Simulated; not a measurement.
# CsLiF6, a composed functional: a self-consistent calculation at fixed positions

Program: an electronic-structure code (development build), plane waves with its own PAW datasets. The cell is a known structure type with other elements put in, then strained and with its atoms displaced. It was generated, and needn't be a real material.

## Input

Lengths are in Å, energies in eV and positions fractional. Keys for the starting density, mixing and convergence are left out.

```yaml
crystal:
  lattice:
    - [3.773268, 2.320317, 2.612518]
    - [-3.687944, 2.143007, 2.636982]
    - [-0.110893, -4.309735, 2.497486]
  atoms:
    - { symbol: Cs, position: [0.533546, 0.474143, 0.485921] }
    - { symbol: Li, position: [0.035467, 0.025898, 0.023527] }
    - { symbol: F, position: [0.212661, 0.256689, 0.908272] }
    - { symbol: F, position: [0.918961, 0.152435, 0.22961] }
    - { symbol: F, position: [0.271713, 0.882534, 0.17424] }
    - { symbol: F, position: [0.831366, 0.729211, 0.081709] }
    - { symbol: F, position: [0.120583, 0.813666, 0.73331] }
    - { symbol: F, position: [0.75446, 0.062198, 0.775573] }
kpoints:
  mp_grid: { grid: [4, 4, 4], shift: [0.0, 0.0, 0.0] }
magnetization:
  spin_polarized: false
scf:
  occupations: { method: tetrahedron }
  lower_state_search: "off"
hamiltonian:
  pseudopotentials: { kind: paw }
  xc:
    exchange: { pbe: { weight: 1.0, kappa: 0.822, mu: 0.1044 } }
    correlation: { pbe: { weight: 1.0, beta: 0.0848 } }
basis:
  ecutwfc: 420
```

## Result

- Free energy: -10514.7763 eV per cell, -1314.3470 eV per atom (its zero depends on the PAW datasets)
- Valence electrons: 54
- k-points at the start of the run: 36
- Spin: not polarised

Electrons near each atom are the smooth valence density's integral over a sphere (radii in Å: Cs 1.40, Li 1.40, F 0.96). The spheres may overlap, only waves up to 11 Å⁻¹ are summed, and the values aren't ionic charges.

| Atom | Electrons |
|---|---|
| Cs 1 | 6.67 |
| Li 2 | 9.74 |
| F 3 | 6.47 |
| F 4 | 6.55 |
| F 5 | 6.47 |
| F 6 | 6.41 |
| F 7 | 6.39 |
| F 8 | 6.44 |

Long-wave Fourier components of the smooth valence density, as its integral over the cell times exp(-iG·r), in electrons:

| h k l | d, Å | Re | Im |
|---|---|---|---|
| 1 0 0 | 5.060 | 10.8 | -1.18 |
| 0 1 0 | 4.972 | 12.4 | 1.10 |
| 0 0 1 | 4.898 | 11.6 | 0.12 |
| 1 0 -1 | 3.840 | 8.45 | -2.13 |
| 1 -1 0 | 3.727 | 8.46 | -1.47 |
| 0 1 -1 | 3.685 | 6.86 | 0.03 |
| 1 1 0 | 3.389 | 10.6 | 0.36 |
| 0 1 1 | 3.322 | 9.11 | 1.27 |
| 1 0 1 | 3.267 | 10.2 | -3.03 |
| 1 1 -1 | 3.053 | 3.66 | 0.02 |
| 1 -1 -1 | 3.026 | 5.52 | 0.31 |
| 1 -1 1 | 2.910 | 5.14 | -0.64 |
| 1 1 1 | 2.581 | -17.5 | -2.69 |
| 2 0 0 | 2.530 | -10.0 | 1.26 |

This state isn't known to be the ground state.
